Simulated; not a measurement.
# Ho2H4, a composed functional: a self-consistent calculation at fixed positions

Program: an electronic-structure code (development build), plane waves with its own PAW datasets. The cell is a slab in vacuum. It was generated, and needn't be a real material.

## Input

Lengths are in Å, energies in eV and positions fractional. Keys for the starting density, mixing and convergence are left out.

```yaml
crystal:
  lattice:
    - [3.595199, 0.0, 0.0]
    - [-1.753453, 3.092811, 0.0]
    - [0.0, 0.0, 21.41485618]
  atoms:
    - { symbol: Ho, position: [0.151139, 0.830933, 0.4308973] }
    - { symbol: Ho, position: [0.514728, 0.529774, 0.56694015] }
    - { symbol: H, position: [0.503142, 0.522784, 0.4631194] }
    - { symbol: H, position: [0.860916, 0.209629, 0.60307929] }
    - { symbol: H, position: [0.845005, 0.198189, 0.39692071] }
    - { symbol: H, position: [0.175816, 0.852486, 0.53294579] }
kpoints:
  mp_grid: { grid: [6, 6, 1], shift: [0.5, 0.0, 0.0] }
magnetization:
  spin_polarized: false
scf:
  occupations: { method: fermi_dirac }
  lower_state_search: "off"
hamiltonian:
  pseudopotentials: { kind: paw }
  xc: { exchange: pbe, correlation: pbe }
efield:
  axis: 3
  dipole_correction: true
  amplitude: 0.188
basis:
  ecutwfc: 420
```

## Result

- Free energy: -22700.0851 eV per cell, -3783.3475 eV per atom (its zero depends on the PAW datasets)
- Energy extrapolated to zero smearing: -22699.4066 eV per cell
- Valence electrons: 46
- k-points at the start of the run: 18
- Spin: not polarised

Electrons near each atom are the smooth valence density's integral over a sphere (radii in Å: Ho 1.40, H 0.66). The spheres may overlap, only waves up to 11 Å⁻¹ are summed, and the values aren't ionic charges.

| Atom | Electrons |
|---|---|
| Ho 1 | 19.03 |
| Ho 2 | 19.01 |
| H 3 | 0.72 |
| H 4 | 0.69 |
| H 5 | 0.69 |
| H 6 | 0.72 |

Long-wave Fourier components of the smooth valence density, as the integral over the cell of the density times exp(-iG·r), in electrons:

| h k l | d, Å | Re | Im |
|---|---|---|---|
| 0 0 1 | 21.415 | -41.3 | -0.30 |
| 0 0 2 | 10.707 | 28.7 | 0.42 |
| 0 0 3 | 7.138 | -11.8 | -0.29 |
| 0 0 4 | 5.354 | -5.22 | -0.07 |
| 0 0 5 | 4.283 | 18.6 | 0.56 |
| 0 0 6 | 3.569 | -26.2 | -1.01 |
| 1 0 0 | 3.127 | -5.17 | -9.36 |
| 1 0 1 | 3.095 | -0.18 | -0.05 |
| 1 0 -1 | 3.095 | 9.96 | 17.4 |
| 0 1 0 | 3.093 | -6.68 | 13.8 |
| 1 -1 0 | 3.089 | 7.28 | -10.4 |
| 0 1 1 | 3.061 | 10.1 | -20.8 |
| 0 1 -1 | 3.061 | 2.27 | -4.60 |
| 0 0 7 | 3.059 | 27.6 | 1.30 |

This state isn't known to be the ground state. Spin polarisation was switched off, and a magnetic state may lie much lower.
